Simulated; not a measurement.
# Cu6Si6Gd3, r2SCAN: a self-consistent calculation at fixed positions

Program: an electronic-structure code (development build), plane waves with its own PAW datasets. The cell is a slab in vacuum. It was generated, and needn't be a real material.

## Input

Lengths are in Å, energies in eV and positions fractional. Keys for the starting density, mixing and convergence are left out.

```yaml
crystal:
  lattice:
    - [3.915848, 0.0, 0.0]
    - [0.035834, -3.925427, 0.0]
    - [0.0, 0.0, 30.91049353]
  atoms:
    - { symbol: Cu, position: [0.693906, 0.182591, 0.39702011] }
    - { symbol: Cu, position: [0.164849, 0.673267, 0.56408621] }
    - { symbol: Cu, position: [0.680159, 0.201811, 0.72501248] }
    - { symbol: Cu, position: [0.208412, 0.69058, 0.39869855] }
    - { symbol: Cu, position: [0.649209, 0.192836, 0.56279165] }
    - { symbol: Cu, position: [0.172361, 0.709257, 0.72450317] }
    - { symbol: Si, position: [0.674695, 0.699171, 0.36253081] }
    - { symbol: Si, position: [0.171807, 0.19848, 0.52411006] }
    - { symbol: Si, position: [0.680928, 0.689863, 0.68663875] }
    - { symbol: Si, position: [0.670349, 0.713406, 0.27498752] }
    - { symbol: Si, position: [0.179537, 0.184255, 0.43894912] }
    - { symbol: Si, position: [0.67495, 0.685083, 0.60107645] }
    - { symbol: Gd, position: [0.178187, 0.204055, 0.31775727] }
    - { symbol: Gd, position: [0.67523, 0.687207, 0.48272684] }
    - { symbol: Gd, position: [0.149567, 0.188404, 0.64545546] }
kpoints:
  mp_grid: { grid: [5, 5, 1], shift: [0.0, 0.5, 0.0] }
magnetization:
  spin_polarized: false
scf:
  occupations: { method: fermi_dirac }
  lower_state_search: standard
hamiltonian:
  pseudopotentials: { kind: paw }
  xc: r2scan
efield:
  axis: 3
  dipole_correction: true
basis:
  ecutwfc: 500
```

## Result

- Free energy: -71640.2348 eV per cell, -4776.0157 eV per atom (its zero depends on the PAW datasets)
- Energy extrapolated to zero smearing: -71639.9869 eV per cell
- Valence electrons: 192
- k-points at the start of the run: 13
- Spin: not polarised

Electrons near each atom are the smooth valence density's integral over a sphere (radii in Å: Cu 1.40, Si 1.40, Gd 1.40). The spheres may overlap, only waves up to 11 Å⁻¹ are summed, and the values aren't ionic charges.

| Atom | Electrons |
|---|---|
| Cu 1 | 19.13 |
| Cu 2 | 19.12 |
| Cu 3 | 18.57 |
| Cu 4 | 19.13 |
| Cu 5 | 19.12 |
| Cu 6 | 18.57 |
| Si 7 | 3.87 |
| Si 8 | 3.73 |
| Si 9 | 3.71 |
| Si 10 | 2.94 |
| Si 11 | 3.59 |
| Si 12 | 3.74 |
| Gd 13 | 15.85 |
| Gd 14 | 15.89 |
| Gd 15 | 15.90 |

Long-wave Fourier components of the smooth valence density, as its integral over the cell times exp(-iG·r), in electrons:

| h k l | d, Å | Re | Im |
|---|---|---|---|
| 0 0 1 | 30.910 | -123 | 23.6 |
| 0 0 2 | 15.455 | 2.95 | -2.49 |
| 0 0 3 | 10.303 | 36.6 | -25.4 |
| 0 0 4 | 7.728 | -4.12 | 3.62 |
| 0 0 5 | 6.182 | -1.43 | 43.0 |
| 0 0 6 | 5.152 | -37.9 | -47.1 |
| 0 0 7 | 4.416 | 49.2 | 10.4 |
| 0 1 0 | 3.925 | 2.06 | -8.88 |
| 1 0 0 | 3.916 | 3.54 | -7.90 |
| 0 1 1 | 3.894 | 1.18 | 0.83 |
| 0 1 -1 | 3.894 | 1.73 | 0.66 |
| 1 0 1 | 3.885 | -0.06 | 3.55 |
| 1 0 -1 | 3.885 | 2.32 | -2.03 |
| 0 0 8 | 3.864 | -7.36 | 4.60 |

This state isn't known to be the ground state.
